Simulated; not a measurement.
# CsZn4As3, a composed functional: a self-consistent calculation at fixed positions

Program: an electronic-structure code (development build), plane waves with its own PAW datasets. The cell is a known structure type with other elements put in, at an estimated volume, with no exact symmetry. It was generated, and needn't be a real material.

## Input

Lengths are in Å, energies in eV and positions fractional. Keys for the starting density, mixing and convergence are left out.

```yaml
crystal:
  lattice:
    - [4.16327903, -0.01580792, 0.01072555]
    - [-0.01580792, 4.16011544, -0.00518452]
    - [0.02713134, -0.01311501, 10.52091548]
  atoms:
    - { symbol: Cs, position: [0.030903, 0.9585, 0.487775] }
    - { symbol: Zn, position: [0.019454, 0.510868, 0.173606] }
    - { symbol: Zn, position: [0.476772, 0.001318, 0.13677] }
    - { symbol: Zn, position: [0.983446, 0.5094, 0.846126] }
    - { symbol: Zn, position: [0.54186, 0.001792, 0.857253] }
    - { symbol: As, position: [0.526205, 0.476459, 0.284636] }
    - { symbol: As, position: [0.548714, 0.512554, 0.704042] }
    - { symbol: As, position: [0.00599, 0.949408, 0.008419] }
kpoints:
  mp_grid: { grid: [4, 4, 2], shift: [0.0, 0.0, 0.5] }
magnetization:
  spin_polarized: false
scf:
  occupations: { method: fermi_dirac }
  lower_state_search: "off"
hamiltonian:
  pseudopotentials: { kind: paw }
  xc: { exchange: { rpw86: 0.5, slater: 0.5 }, correlation: pbe }
basis:
  ecutwfc: 420
```

## Result

- Free energy: -33145.9887 eV per cell, -4143.2486 eV per atom (its zero depends on the PAW datasets)
- Energy extrapolated to zero smearing: -33145.9761 eV per cell
- Valence electrons: 102
- k-points at the start of the run: 16
- Spin: not polarised

Electrons near each atom are the smooth valence density's integral over a sphere (radii in Å: Cs 1.40, Zn 1.40, As 1.40). The spheres may overlap, only waves up to 11 Å⁻¹ are summed, and the values aren't ionic charges.

| Atom | Electrons |
|---|---|
| Cs 1 | 6.67 |
| Zn 2 | 11.41 |
| Zn 3 | 11.37 |
| Zn 4 | 11.31 |
| Zn 5 | 11.24 |
| As 6 | 14.18 |
| As 7 | 14.06 |
| As 8 | 14.27 |

Long-wave Fourier components of the smooth valence density, as its integral over the cell times exp(-iG·r), in electrons:

| h k l | d, Å | Re | Im |
|---|---|---|---|
| 0 0 1 | 10.521 | 25.8 | -2.09 |
| 0 0 2 | 5.260 | -17.5 | -1.00 |
| 1 0 0 | 4.163 | -6.32 | 5.16 |
| 0 1 0 | 4.160 | -7.82 | 5.23 |
| 1 0 1 | 3.878 | 4.35 | -1.30 |
| 0 1 -1 | 3.872 | 17.0 | 3.08 |
| 0 1 1 | 3.865 | 12.7 | 3.15 |
| 1 0 -1 | 3.864 | 17.1 | 0.65 |
| 0 0 3 | 3.507 | -11.4 | 1.41 |
| 1 0 2 | 3.273 | 22.9 | -3.54 |
| 0 1 -2 | 3.267 | 35.3 | 4.78 |
| 0 1 2 | 3.259 | 38.0 | 4.04 |
| 1 0 -2 | 3.256 | 31.1 | -7.18 |
| 1 -1 0 | 2.954 | -1.67 | -10.2 |

This state isn't known to be the ground state.
